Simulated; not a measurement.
# S2Au3Cd, PBE0: a self-consistent calculation at fixed positions

Program: an electronic-structure code (development build), plane waves with its own PAW datasets. The cell is a known structure type with other elements put in, then strained and with its atoms displaced. It was generated, and needn't be a real material.

## Input

Lengths are in Å, energies in eV and positions fractional. Keys for the starting density, mixing and convergence are left out.

```yaml
crystal:
  lattice:
    - [5.867281, 0.099238, 0.048609]
    - [-2.847698, 4.952236, 0.028692]
    - [0.039879, 0.050205, 4.766583]
  atoms:
    - { symbol: S, position: [0.642027, 0.323798, 0.310347] }
    - { symbol: S, position: [0.345162, 0.644042, 0.710068] }
    - { symbol: Au, position: [0.466934, 0.970025, 0.022084] }
    - { symbol: Au, position: [0.003231, 0.466778, 0.00793] }
    - { symbol: Au, position: [0.499305, 0.474586, 0.03655] }
    - { symbol: Cd, position: [0.964196, 0.986817, 0.497669] }
kpoints:
  mp_grid: { grid: [2, 2, 2], shift: [0, 0, 0] }
magnetization:
  spin_polarized: false
scf:
  occupations: { method: fermi_dirac }
hamiltonian:
  pseudopotentials: { kind: paw }
  xc: pbe0
basis:
  ecutwfc: 420
```

## Result

The hybrid ran on the mesh above. Its free energy and density were then corrected to a 4×4×4 mesh, by adding the change that a PBE run showed between the two meshes.

- Free energy: -49508.7321 eV per cell, -8251.4553 eV per atom (its zero depends on the PAW datasets)
- Valence electrons: 89
- k-points at the start of the run: 8
- Spin: not polarised

Electrons near each atom are the smooth valence density's integral over a sphere (radii in Å: S 1.32, Au 1.40, Cd 1.40). The spheres may overlap, only waves up to 11 Å⁻¹ are summed, and the values aren't ionic charges.

| Atom | Electrons |
|---|---|
| S 1 | 6.20 |
| S 2 | 5.78 |
| Au 3 | 18.12 |
| Au 4 | 18.05 |
| Au 5 | 18.49 |
| Cd 6 | 18.44 |

Long-wave Fourier components of the smooth valence density, as its integral over the cell times exp(-iG·r), in electrons:

| h k l | d, Å | Re | Im |
|---|---|---|---|
| 1 0 0 | 5.135 | -4.30 | -0.08 |
| 0 1 0 | 4.999 | -3.37 | -1.91 |
| 1 -1 0 | 4.985 | -2.01 | 3.43 |
| 0 0 1 | 4.765 | 26.4 | -6.49 |
| 1 0 1 | 3.537 | -21.1 | -2.54 |
| 0 1 1 | 3.485 | -31.6 | -2.07 |
| 1 0 -1 | 3.450 | -29.8 | -10.5 |
| 1 -1 1 | 3.450 | -32.6 | -1.45 |
| 1 -1 -1 | 3.439 | -20.8 | -0.60 |
| 0 1 -1 | 3.414 | -20.7 | -4.08 |
| 1 1 0 | 2.940 | 6.97 | -0.01 |
| 2 -1 0 | 2.932 | 5.85 | 11.8 |
| 1 -2 0 | 2.856 | 5.99 | 0.65 |
| 2 0 0 | 2.567 | 39.0 | 8.82 |

This state isn't known to be the ground state.
